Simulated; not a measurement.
# Hg2Cr4O8, a composed functional: a self-consistent calculation at fixed positions

Program: an electronic-structure code (development build), plane waves with its own PAW datasets. The cell is strained, with displaced atoms. It was generated, and needn't be a real material.

## Input

Lengths are in Å, energies in eV and positions fractional. Keys for the starting density, mixing and convergence are left out.

```yaml
crystal:
  lattice:
    - [-0.000498, 4.339685, 4.345315]
    - [4.385492, 0.004609, 4.340208]
    - [4.41564, 4.364726, -0.025539]
  atoms:
    - { symbol: Hg, position: [0.35975, 0.391716, 0.363037] }
    - { symbol: Hg, position: [0.627675, 0.620003, 0.639341] }
    - { symbol: Cr, position: [0.004704, 0.998377, 0.992248] }
    - { symbol: Cr, position: [0.474535, 0.01195, 0.003975] }
    - { symbol: Cr, position: [0.999424, 0.976919, 0.512655] }
    - { symbol: Cr, position: [0.037792, 0.50038, 0.015819] }
    - { symbol: O, position: [0.220025, 0.22468, 0.246446] }
    - { symbol: O, position: [0.203046, 0.784431, 0.77217] }
    - { symbol: O, position: [0.237672, 0.247306, 0.793804] }
    - { symbol: O, position: [0.75119, 0.196664, 0.794079] }
    - { symbol: O, position: [0.818664, 0.260541, 0.19735] }
    - { symbol: O, position: [0.767142, 0.770616, 0.767431] }
    - { symbol: O, position: [0.238878, 0.817809, 0.212736] }
    - { symbol: O, position: [0.780223, 0.776304, 0.172394] }
kpoints:
  mp_grid: { grid: [4, 4, 4], shift: [0.0, 0.5, 0.5] }
magnetization:
  spin_polarized: false
scf:
  occupations: { method: methfessel_paxton, width: 0.1294 }
  lower_state_search: "off"
hamiltonian:
  pseudopotentials: { kind: paw }
  xc: { exchange: r2scan, correlation: pbe }
basis:
  ecutwfc: 500
```

## Result

- Free energy: -45724.7169 eV per cell, -3266.0512 eV per atom (its zero depends on the PAW datasets)
- Energy extrapolated to zero smearing: -45724.7164 eV per cell
- Valence electrons: 144
- k-points at the start of the run: 32
- Spin: not polarised

Electrons near each atom are the smooth valence density's integral over a sphere (radii in Å: Hg 1.40, Cr 1.40, O 0.95). The spheres may overlap, only waves up to 11 Å⁻¹ are summed, and the values aren't ionic charges.

| Atom | Electrons |
|---|---|
| Hg 1 | 18.63 |
| Hg 2 | 18.67 |
| Cr 3 | 14.00 |
| Cr 4 | 13.98 |
| Cr 5 | 13.60 |
| Cr 6 | 14.01 |
| O 7 | 5.79 |
| O 8 | 5.78 |
| O 9 | 5.71 |
| O 10 | 5.72 |
| O 11 | 5.66 |
| O 12 | 5.71 |
| O 13 | 5.79 |
| O 14 | 5.72 |

Long-wave Fourier components of the smooth valence density, as its integral over the cell times exp(-iG·r), in electrons:

| h k l | d, Å | Re | Im |
|---|---|---|---|
| 0 0 1 | 5.075 | 12.1 | 0.80 |
| 1 0 0 | 5.037 | 8.60 | -5.95 |
| 1 1 1 | 5.036 | -4.79 | 2.65 |
| 0 1 0 | 5.029 | 5.77 | 1.48 |
| 0 1 1 | 4.401 | -0.23 | 0.34 |
| 1 1 0 | 4.355 | 0.17 | 1.67 |
| 1 0 1 | 4.350 | -4.51 | -3.52 |
| 1 0 -1 | 3.107 | 28.4 | 0.40 |
| 1 1 2 | 3.104 | -26.3 | 5.68 |
| 0 1 -1 | 3.085 | 28.0 | -4.60 |
| 1 2 1 | 3.085 | -27.7 | -0.81 |
| 1 -1 0 | 3.083 | 27.4 | -0.66 |
| 2 1 1 | 3.071 | -26.0 | 5.31 |
| 0 1 2 | 2.660 | 34.1 | 1.09 |

This state isn't known to be the ground state.
